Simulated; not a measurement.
# Rb6F12Tl2, a composed functional: a self-consistent calculation at fixed positions

Program: an electronic-structure code (development build), plane waves with its own PAW datasets. The cell is a slab in vacuum. It was generated, and needn't be a real material.

## Input

Lengths are in Å, energies in eV and positions fractional. Keys for the starting density, mixing and convergence are left out.

```yaml
crystal:
  lattice:
    - [6.630124, 0.0, 0.0]
    - [3.378728, -5.951215, 0.0]
    - [0.0, 0.0, 26.74708699]
  atoms:
    - { symbol: Rb, position: [0.227737, 0.168382, 0.48065961] }
    - { symbol: Rb, position: [0.908697, 0.795173, 0.68220838] }
    - { symbol: F, position: [0.99945, 0.568024, 0.41992306] }
    - { symbol: F, position: [0.717692, 0.189598, 0.63073201] }
    - { symbol: F, position: [0.716517, 0.144229, 0.32664661] }
    - { symbol: F, position: [0.409991, 0.798573, 0.54053442] }
    - { symbol: Rb, position: [0.553261, 0.497829, 0.42971814] }
    - { symbol: Rb, position: [0.248141, 0.12647, 0.64102661] }
    - { symbol: Rb, position: [0.202631, 0.168405, 0.33463396] }
    - { symbol: Rb, position: [0.879334, 0.78564, 0.53247041] }
    - { symbol: F, position: [0.771328, 0.088594, 0.44274707] }
    - { symbol: F, position: [0.464293, 0.653478, 0.65965056] }
    - { symbol: F, position: [0.181653, 0.827717, 0.38749098] }
    - { symbol: F, position: [0.801717, 0.525418, 0.58661373] }
    - { symbol: F, position: [0.950117, 0.690458, 0.31779162] }
    - { symbol: F, position: [0.673848, 0.295138, 0.52445273] }
    - { symbol: F, position: [0.576826, 0.883883, 0.38034263] }
    - { symbol: F, position: [0.270456, 0.478383, 0.59130826] }
    - { symbol: Tl, position: [0.849473, 0.837231, 0.3867497] }
    - { symbol: Tl, position: [0.564354, 0.4782, 0.59107155] }
kpoints:
  mp_grid: { grid: [3, 3, 1], shift: [0.0, 0.5, 0.0] }
magnetization:
  spin_polarized: false
scf:
  occupations: { method: fermi_dirac }
  lower_state_search: "off"
hamiltonian:
  pseudopotentials: { kind: paw }
  xc:
    exchange: { pbe: { weight: 1.0, kappa: 0.959, mu: 0.26 } }
    correlation: pbe
efield:
  axis: 3
  dipole_correction: true
basis:
  ecutwfc: 420
```

## Result

- Free energy: -52549.0245 eV per cell, -2627.4512 eV per atom (its zero depends on the PAW datasets)
- Energy extrapolated to zero smearing: -52548.9356 eV per cell
- Valence electrons: 164
- k-points at the start of the run: 5
- Spin: not polarised

Electrons near each atom are the smooth valence density's integral over a sphere (radii in Å: Rb 1.40, F 0.96, Tl 1.40). The spheres may overlap, only waves up to 11 Å⁻¹ are summed, and the values aren't ionic charges.

| Atom | Electrons |
|---|---|
| Rb 1 | 7.44 |
| Rb 2 | 7.43 |
| F 3 | 6.83 |
| F 4 | 6.74 |
| F 5 | 6.58 |
| F 6 | 6.68 |
| Rb 7 | 7.49 |
| Rb 8 | 7.44 |
| Rb 9 | 7.45 |
| Rb 10 | 7.46 |
| F 11 | 6.72 |
| F 12 | 6.70 |
| F 13 | 6.69 |
| F 14 | 6.89 |
| F 15 | 6.67 |
| F 16 | 6.71 |
| F 17 | 6.97 |
| F 18 | 6.75 |
| Tl 19 | 12.62 |
| Tl 20 | 12.23 |

Long-wave Fourier components of the smooth valence density, as its integral over the cell times exp(-iG·r), in electrons:

| h k l | d, Å | Re | Im |
|---|---|---|---|
| 0 0 1 | 26.747 | -123 | -3.85 |
| 0 0 2 | 13.373 | 34.3 | 2.99 |
| 0 0 3 | 8.916 | 35.1 | 2.56 |
| 0 0 4 | 6.687 | -48.1 | -7.48 |
| 0 1 0 | 5.951 | -1.80 | 13.9 |
| 1 1 0 | 5.818 | 6.62 | 14.2 |
| 0 1 1 | 5.809 | 9.19 | -26.3 |
| 0 1 -1 | 5.809 | 0.66 | 9.54 |
| 1 0 0 | 5.766 | -2.28 | 22.6 |
| 1 1 1 | 5.685 | 4.17 | 5.71 |
| 1 1 -1 | 5.685 | -19.5 | -21.1 |
| 1 0 1 | 5.636 | 9.28 | -33.0 |
| 1 0 -1 | 5.636 | 1.69 | -1.59 |
| 0 1 2 | 5.437 | -20.9 | 24.1 |

This state isn't known to be the ground state.
